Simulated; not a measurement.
# Hg2, r2SCAN: a self-consistent calculation at fixed positions

Program: an electronic-structure code (development build), plane waves with its own PAW datasets. The cell is a crystal's, with a point defect. It was generated, and needn't be a real material.

## Input

Lengths are in Å, energies in eV and positions fractional. Keys for the starting density, mixing and convergence are left out.

```yaml
crystal:
  lattice:
    - [4.537425, -0.045319, 0.026961]
    - [-0.045319, 4.551326, -0.143723]
    - [0.017761, -0.094678, 3.038079]
  atoms:
    - { symbol: Hg, position: [0.979144, 0.548677, 0.593604] }
    - { symbol: Hg, position: [0.452392, 0.0759, 0.429066] }
kpoints:
  mp_grid: { grid: [4, 4, 6], shift: [0.5, 0.0, 0.5] }
magnetization:
  spin_polarized: false
scf:
  occupations: { method: fermi_dirac, width: 0.0411 }
  lower_state_search: "off"
hamiltonian:
  pseudopotentials: { kind: paw }
  xc: r2scan
basis:
  ecutwfc: 500
```

## Result

- Free energy: -27655.5479 eV per cell, -13827.7740 eV per atom (its zero depends on the PAW datasets)
- Energy extrapolated to zero smearing: -27655.5472 eV per cell
- Valence electrons: 40
- k-points at the start of the run: 48
- Spin: not polarised

Electrons near each atom are the smooth valence density's integral over a sphere (radii in Å: Hg 1.40). The spheres may overlap, only waves up to 11 Å⁻¹ are summed, and the values aren't ionic charges.

| Atom | Electrons |
|---|---|
| Hg 1 | 18.51 |
| Hg 2 | 18.51 |

Long-wave Fourier components of the smooth valence density, as its integral over the cell times exp(-iG·r), in electrons:

| h k l | d, Å | Re | Im |
|---|---|---|---|
| 0 1 0 | 4.544 | -1.05 | -2.53 |
| 1 0 0 | 4.537 | 0.57 | -2.63 |
| 1 -1 0 | 3.242 | -21.6 | -15.0 |
| 1 1 0 | 3.180 | -25.8 | 4.60 |
| 0 0 1 | 3.033 | -21.9 | 1.56 |
| 0 1 -1 | 2.599 | 3.90 | 11.8 |
| 1 0 1 | 2.534 | -1.73 | 11.9 |
| 1 0 -1 | 2.509 | 2.49 | -8.47 |
| 0 1 1 | 2.453 | -3.83 | -7.68 |
| 1 -1 1 | 2.275 | 12.5 | 7.40 |
| 0 2 0 | 2.272 | 13.1 | -13.0 |
| 2 0 0 | 2.268 | 16.8 | 7.69 |
| 1 1 -1 | 2.236 | 15.8 | -1.67 |
| 1 -1 -1 | 2.159 | 12.8 | 10.3 |

This state isn't known to be the ground state.
